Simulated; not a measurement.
# As2Sn2Li2, a composed functional: a self-consistent calculation at fixed positions

Program: an electronic-structure code (development build), plane waves with its own PAW datasets. The cell is a known structure type with other elements put in, then strained and with its atoms displaced. It was generated, and needn't be a real material.

## Input

Lengths are in Å, energies in eV and positions fractional. Keys for the starting density, mixing and convergence are left out.

```yaml
crystal:
  lattice:
    - [4.500309, -0.010179, -0.010504]
    - [-2.25897, 3.916269, -0.001477]
    - [-0.017066, -0.012624, 7.320215]
  atoms:
    - { symbol: As, position: [0.331682, 0.615119, 0.056483] }
    - { symbol: As, position: [0.677251, 0.38181, 0.557726] }
    - { symbol: Sn, position: [0.392863, 0.689849, 0.461887] }
    - { symbol: Sn, position: [0.717023, 0.355622, 0.94602] }
    - { symbol: Li, position: [0.070355, 0.995573, 0.223874] }
    - { symbol: Li, position: [0.028583, 0.119658, 0.756494] }
kpoints:
  mp_grid: { grid: [5, 5, 3], shift: [0.0, 0.5, 0.5] }
magnetization:
  spin_polarized: false
scf:
  occupations: { method: cold, width: 0.0511 }
  lower_state_search: "off"
hamiltonian:
  pseudopotentials: { kind: paw }
  xc: { exchange: r2scan, correlation: pbesol }
basis:
  ecutwfc: 500
```

## Result

- Free energy: -22246.6481 eV per cell, -3707.7747 eV per atom (its zero depends on the PAW datasets)
- Energy extrapolated to zero smearing: -22246.6481 eV per cell
- Valence electrons: 64
- k-points at the start of the run: 38
- Spin: not polarised

Electrons near each atom are the smooth valence density's integral over a sphere (radii in Å: As 1.40, Sn 1.40, Li 1.40). The spheres may overlap, only waves up to 11 Å⁻¹ are summed, and the values aren't ionic charges.

| Atom | Electrons |
|---|---|
| As 1 | 14.17 |
| As 2 | 14.19 |
| Sn 3 | 12.31 |
| Sn 4 | 12.33 |
| Li 5 | 2.52 |
| Li 6 | 2.62 |

Long-wave Fourier components of the smooth valence density, as its integral over the cell times exp(-iG·r), in electrons:

| h k l | d, Å | Re | Im |
|---|---|---|---|
| 0 0 1 | 7.320 | 0.22 | 1.34 |
| 0 1 0 | 3.911 | -23.5 | -0.17 |
| 1 -1 0 | 3.908 | -11.5 | 2.34 |
| 1 0 0 | 3.893 | -16.7 | 2.50 |
| 0 0 2 | 3.660 | 28.9 | -5.08 |
| 0 1 -1 | 3.455 | -12.7 | 0.27 |
| 1 -1 -1 | 3.451 | -11.8 | 6.61 |
| 1 0 -1 | 3.446 | 16.6 | -5.87 |
| 0 1 1 | 3.445 | 9.18 | -2.85 |
| 1 -1 1 | 3.444 | 8.05 | 3.21 |
| 1 0 1 | 3.429 | -6.65 | -3.10 |
| 0 1 -2 | 2.677 | -19.5 | -1.91 |
| 1 -1 -2 | 2.675 | -11.8 | 3.30 |
| 1 0 -2 | 2.674 | -13.5 | 0.92 |

This state isn't known to be the ground state.
